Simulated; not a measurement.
# PtK2Br6, a composed functional: a self-consistent calculation at fixed positions

Program: an electronic-structure code (development build), plane waves with its own PAW datasets. The cell is strained, with displaced atoms. It was generated, and needn't be a real material.

## Input

Lengths are in Å, energies in eV and positions fractional. Keys for the starting density, mixing and convergence are left out.

```yaml
crystal:
  lattice:
    - [0.488774, 4.996063, 4.972006]
    - [5.416628, 0.157683, 5.303097]
    - [5.440226, 5.350752, 0.134086]
  atoms:
    - { symbol: Pt, position: [0.997019, 0.995203, 0.002569] }
    - { symbol: K, position: [0.266356, 0.244563, 0.263308] }
    - { symbol: K, position: [0.709955, 0.76235, 0.779156] }
    - { symbol: Br, position: [0.774529, 0.246471, 0.242239] }
    - { symbol: Br, position: [0.240164, 0.749052, 0.248398] }
    - { symbol: Br, position: [0.229529, 0.760001, 0.78448] }
    - { symbol: Br, position: [0.766677, 0.23361, 0.747925] }
    - { symbol: Br, position: [0.269196, 0.286335, 0.723093] }
    - { symbol: Br, position: [0.757758, 0.765194, 0.254126] }
kpoints:
  mp_grid: { grid: [4, 3, 3], shift: [0.5, 0.0, 0.5] }
magnetization:
  spin_polarized: false
scf:
  occupations: { method: methfessel_paxton, width: 0.0546 }
  lower_state_search: "off"
hamiltonian:
  pseudopotentials: { kind: paw }
  xc: { exchange: r2scan, correlation: pbe }
basis:
  ecutwfc: 500
```

## Result

- Free energy: -32384.3122 eV per cell, -3598.2569 eV per atom (its zero depends on the PAW datasets)
- Energy extrapolated to zero smearing: -32384.3122 eV per cell
- Valence electrons: 78
- k-points at the start of the run: 18
- Spin: not polarised

Electrons near each atom are the smooth valence density's integral over a sphere (radii in Å: Pt 1.40, K 1.40, Br 1.40). The spheres may overlap, only waves up to 11 Å⁻¹ are summed, and the values aren't ionic charges.

| Atom | Electrons |
|---|---|
| Pt 1 | 16.98 |
| K 2 | 7.80 |
| K 3 | 7.80 |
| Br 4 | 6.11 |
| Br 5 | 6.13 |
| Br 6 | 6.23 |
| Br 7 | 6.14 |
| Br 8 | 6.04 |
| Br 9 | 6.18 |

Long-wave Fourier components of the smooth valence density, as its integral over the cell times exp(-iG·r), in electrons:

| h k l | d, Å | Re | Im |
|---|---|---|---|
| 1 1 1 | 6.192 | 17.5 | 0.27 |
| 0 0 1 | 5.986 | 16.7 | -0.51 |
| 0 1 0 | 5.953 | 16.6 | 0.47 |
| 1 0 0 | 5.456 | 14.6 | 0.04 |
| 0 1 1 | 5.148 | 11.5 | 3.19 |
| 1 0 1 | 5.072 | 11.1 | -0.17 |
| 1 1 0 | 5.051 | 11.4 | 2.52 |
| 1 1 2 | 3.813 | 16.4 | -2.02 |
| 1 2 1 | 3.787 | 16.9 | 4.19 |
| 0 1 -1 | 3.663 | 16.4 | 3.86 |
| 2 1 1 | 3.500 | 15.8 | 1.37 |
| 1 0 -1 | 3.448 | 15.7 | 3.08 |
| 1 -1 0 | 3.441 | 15.7 | 1.96 |
| 1 2 2 | 3.261 | 10.6 | 0.72 |

This state isn't known to be the ground state.
